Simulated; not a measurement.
# NH3, LC-ωPBE: a self-consistent calculation at fixed positions

Program: an electronic-structure code (development build), plane waves with its own PAW datasets. The system is an isolated atom, molecule or cluster in a periodic box.

## Input

Lengths are in Å, energies in eV and positions fractional. Keys for the starting density, mixing and convergence are left out.

```yaml
crystal:
  lattice:
    - [10.402916, 0.0, 0.0]
    - [0.0, 10.30706, 0.0]
    - [0.0, 0.0, 9.753243]
  atoms:
    - { symbol: "N", position: [0.526450747, 0.485192681, 0.454688856] }
    - { symbol: H, position: [0.535625686, 0.43025761, 0.545311144] }
    - { symbol: H, position: [0.573706947, 0.56974239, 0.46893857] }
    - { symbol: H, position: [0.426293053, 0.504289745, 0.460113351] }
kpoints:
  mp_grid: { grid: [1, 1, 1], shift: [0, 0, 0] }
magnetization:
  spin_polarized: false
scf:
  occupations: { method: gaussian, width: 0.0901 }
hamiltonian:
  pseudopotentials: { kind: paw }
  xc: lc_wpbe
basis:
  ecutwfc: 420
```

## Result

- Free energy: -433.6623 eV per cell, -108.4156 eV per atom (its zero depends on the PAW datasets)
- Valence electrons: 8
- k-points at the start of the run: 1
- Spin: not polarised

Electrons near each atom are the smooth valence density's integral over a sphere (radii in Å: N 1.02, H 0.66). The spheres may overlap, only waves up to 11 Å⁻¹ are summed, and the values aren't ionic charges.

| Atom | Electrons |
|---|---|
| N 1 | 5.38 |
| H 2 | 0.90 |
| H 3 | 0.98 |
| H 4 | 0.89 |

Long-wave Fourier components of the smooth valence density, as its integral over the cell times exp(-iG·r), in electrons:

| h k l | d, Å | Re | Im |
|---|---|---|---|
| 1 0 0 | 10.403 | -7.46 | 1.07 |
| 0 1 0 | 10.307 | -7.53 | -0.51 |
| 0 0 1 | 9.753 | -7.34 | -1.66 |
| 1 1 0 | 7.322 | 7.06 | -0.48 |
| 1 -1 0 | 7.322 | 6.98 | -1.48 |
| 1 0 1 | 7.115 | 7.04 | 0.57 |
| 1 0 -1 | 7.115 | 6.64 | -2.53 |
| 0 1 1 | 7.084 | 6.87 | 2.04 |
| 0 1 -1 | 7.084 | 6.94 | -1.14 |
| 1 1 1 | 5.856 | -6.63 | -1.02 |
| 1 1 -1 | 5.856 | -6.33 | 1.93 |
| 1 -1 1 | 5.856 | -6.64 | -0.15 |
| 1 -1 -1 | 5.856 | -6.18 | 2.83 |
| 2 0 0 | 5.202 | 6.04 | -1.87 |

This state isn't known to be the ground state.
